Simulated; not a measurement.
# BeK4P2, a composed functional: a self-consistent calculation at fixed positions

Program: an electronic-structure code (development build), plane waves with its own PAW datasets. The cell is a known structure type with other elements put in, at an estimated volume. It was generated, and needn't be a real material.

## Input

Lengths are in Å, energies in eV and positions fractional. Keys for the starting density, mixing and convergence are left out.

```yaml
crystal:
  lattice:
    - [2.827197, 4.896849, 0.0]
    - [-2.827197, 4.896849, 0.0]
    - [0.0, -3.264562, 8.560176]
  atoms:
    - { symbol: Be, position: [0.0, 0.0, 0.0] }
    - { symbol: K, position: [0.37615, 0.37615, 0.12845] }
    - { symbol: K, position: [0.62385, 0.62385, 0.87155] }
    - { symbol: P, position: [0.07985, 0.07985, 0.23955] }
    - { symbol: P, position: [0.92015, 0.92015, 0.76045] }
    - { symbol: K, position: [0.20833, 0.20833, 0.62499] }
    - { symbol: K, position: [0.79167, 0.79167, 0.37501] }
kpoints:
  mp_grid: { grid: [4, 4, 2], shift: [0.0, 0.0, 0.5] }
magnetization:
  spin_polarized: false
scf:
  occupations: { method: fermi_dirac }
  lower_state_search: "off"
hamiltonian:
  pseudopotentials: { kind: paw }
  xc: { exchange: { rpbe: 0.83, rpw86: 0.17 }, correlation: pbe }
basis:
  ecutwfc: 420
```

## Result

- Free energy: -7795.3524 eV per cell, -1113.6218 eV per atom (its zero depends on the PAW datasets)
- Energy extrapolated to zero smearing: -7795.3523 eV per cell
- Valence electrons: 48
- k-points at the start of the run: 10
- Spin: not polarised

Electrons near each atom are the smooth valence density's integral over a sphere (radii in Å: Be 1.31, K 1.40, P 1.39). The spheres may overlap, only waves up to 11 Å⁻¹ are summed, and the values aren't ionic charges.

| Atom | Electrons |
|---|---|
| Be 1 | 2.02 |
| K 2 | 7.84 |
| K 3 | 7.84 |
| P 4 | 4.42 |
| P 5 | 4.42 |
| K 6 | 7.83 |
| K 7 | 7.83 |

Long-wave Fourier components of the smooth valence density, as its integral over the cell times exp(-iG·r), in electrons:

| h k l | d, Å | Re | Im |
|---|---|---|---|
| 0 0 1 | 8.560 | 2.11 | 0.00 |
| 1 0 0 | 4.810 | 1.55 | 0.00 |
| 0 1 0 | 4.810 | 1.55 | 0.00 |
| 1 1 -1 | 4.810 | 1.55 | 0.00 |
| 1 0 -1 | 4.575 | -6.44 | 0.00 |
| 0 1 -1 | 4.575 | -6.44 | 0.00 |
| 1 1 0 | 4.575 | -6.44 | 0.00 |
| 0 0 2 | 4.280 | -6.28 | 0.00 |
| 1 0 1 | 3.894 | -7.72 | 0.00 |
| 0 1 1 | 3.894 | -7.72 | 0.00 |
| 1 1 -2 | 3.894 | -7.72 | 0.00 |
| 0 1 -2 | 3.544 | 16.3 | 0.00 |
| 1 0 -2 | 3.544 | 16.3 | 0.00 |
| 1 1 1 | 3.544 | 16.3 | 0.00 |

This state isn't known to be the ground state.
